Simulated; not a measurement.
# SnRh2Ge2, r2SCAN: a self-consistent calculation at fixed positions

Program: an electronic-structure code (development build), plane waves with its own PAW datasets. The cell is a known structure type with other elements put in, at an estimated volume. It was generated, and needn't be a real material.

## Input

Lengths are in Å, energies in eV and positions fractional. Keys for the starting density, mixing and convergence are left out.

```yaml
crystal:
  lattice:
    - [0.0, 4.065141, 0.0]
    - [4.065141, 0.0, 0.0]
    - [2.032571, 2.032571, -5.067169]
  atoms:
    - { symbol: Sn, position: [0.0, 0.0, 0.0] }
    - { symbol: Rh, position: [0.75, 0.25, 0.5] }
    - { symbol: Rh, position: [0.25, 0.75, 0.5] }
    - { symbol: Ge, position: [0.375, 0.375, 0.25] }
    - { symbol: Ge, position: [0.625, 0.625, 0.75] }
kpoints:
  mp_grid: { grid: [5, 5, 4], shift: [0.5, 0.5, 0.0] }
magnetization:
  spin_polarized: false
scf:
  occupations: { method: fermi_dirac }
  lower_state_search: "off"
hamiltonian:
  pseudopotentials: { kind: paw }
  xc: r2scan
basis:
  ecutwfc: 500
```

## Result

- Free energy: -27475.8656 eV per cell, -5495.1731 eV per atom (its zero depends on the PAW datasets)
- Energy extrapolated to zero smearing: -27475.8216 eV per cell
- Valence electrons: 76
- k-points at the start of the run: 33
- Spin: not polarised

Electrons near each atom are the smooth valence density's integral over a sphere (radii in Å: Sn 1.40, Rh 1.40, Ge 1.40). The spheres may overlap, only waves up to 11 Å⁻¹ are summed, and the values aren't ionic charges.

| Atom | Electrons |
|---|---|
| Sn 1 | 12.16 |
| Rh 2 | 16.62 |
| Rh 3 | 16.62 |
| Ge 4 | 13.51 |
| Ge 5 | 13.51 |

Long-wave Fourier components of the smooth valence density, as its integral over the cell times exp(-iG·r), in electrons:

| h k l | d, Å | Re | Im |
|---|---|---|---|
| 0 0 1 | 5.067 | -17.5 | 0.00 |
| 0 1 0 | 3.773 | -5.72 | 0.00 |
| 0 1 1 | 3.773 | -5.72 | 0.00 |
| 1 0 0 | 3.773 | -5.72 | 0.00 |
| 1 0 1 | 3.773 | -5.72 | 0.00 |
| 1 1 1 | 2.874 | 5.96 | 0.00 |
| 1 -1 0 | 2.874 | 5.96 | 0.00 |
| 0 1 2 | 2.598 | 19.6 | 0.00 |
| 0 1 -1 | 2.598 | 19.6 | 0.00 |
| 1 0 2 | 2.598 | 19.6 | 0.00 |
| 1 0 -1 | 2.598 | 19.6 | 0.00 |
| 0 0 2 | 2.534 | 7.71 | 0.00 |
| 1 -1 1 | 2.500 | 24.8 | 0.00 |
| 1 1 0 | 2.500 | 24.8 | 0.00 |

This state isn't known to be the ground state.
